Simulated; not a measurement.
# Mo2Ho, a composed functional: a self-consistent calculation at fixed positions

Program: an electronic-structure code (development build), plane waves with its own PAW datasets. The cell is a known structure type with other elements put in, at an estimated volume. It was generated, and needn't be a real material.

## Input

Lengths are in Å, energies in eV and positions fractional. Keys for the starting density, mixing and convergence are left out.

```yaml
crystal:
  lattice:
    - [0.0, 3.0781423, 3.0781423]
    - [3.0781423, 0.0, 3.0781423]
    - [3.0781423, 3.0781423, 0.0]
  atoms:
    - { symbol: Mo, position: [0.25, 0.25, 0.25] }
    - { symbol: Mo, position: [0.75, 0.75, 0.75] }
    - { symbol: Ho, position: [0.0, 0.0, 0.0] }
kpoints:
  mp_grid: { grid: [5, 5, 5], shift: [0.0, 0.0, 0.0] }
magnetization:
  spin_polarized: false
scf:
  occupations: { method: fermi_dirac, width: 0.0128 }
  lower_state_search: "off"
hamiltonian:
  pseudopotentials: { kind: paw }
  xc: { exchange: { rpbe: 0.35, pbe: 0.65 }, correlation: lda }
basis:
  ecutwfc: 420
```

## Result

- Free energy: -21404.1995 eV per cell, -7134.7332 eV per atom (its zero depends on the PAW datasets)
- Energy extrapolated to zero smearing: -21404.1959 eV per cell
- Valence electrons: 49
- k-points at the start of the run: 10
- Spin: not polarised

Electrons near each atom are the smooth valence density's integral over a sphere (radii in Å: Mo 1.40, Ho 1.40). The spheres may overlap, only waves up to 11 Å⁻¹ are summed, and the values aren't ionic charges.

| Atom | Electrons |
|---|---|
| Mo 1 | 12.77 |
| Mo 2 | 12.77 |
| Ho 3 | 19.89 |

Long-wave Fourier components of the smooth valence density, as its integral over the cell times exp(-iG·r), in electrons:

| h k l | d, Å | Re | Im |
|---|---|---|---|
| 0 1 0 | 3.554 | 15.2 | 0.00 |
| 1 0 0 | 3.554 | 15.2 | 0.00 |
| 1 1 1 | 3.554 | 15.2 | 0.00 |
| 0 0 1 | 3.554 | 15.2 | 0.00 |
| 0 1 1 | 3.078 | -2.01 | 0.00 |
| 1 0 1 | 3.078 | -2.01 | 0.00 |
| 1 1 0 | 3.078 | -2.01 | 0.00 |
| 1 1 2 | 2.177 | 20.5 | 0.00 |
| 1 -1 0 | 2.177 | 20.5 | 0.00 |
| 0 1 -1 | 2.177 | 20.5 | 0.00 |
| 1 0 -1 | 2.177 | 20.5 | 0.00 |
| 1 2 1 | 2.177 | 20.5 | 0.00 |
| 2 1 1 | 2.177 | 20.5 | 0.00 |
| 1 2 2 | 1.856 | 8.36 | 0.00 |

This state isn't known to be the ground state.
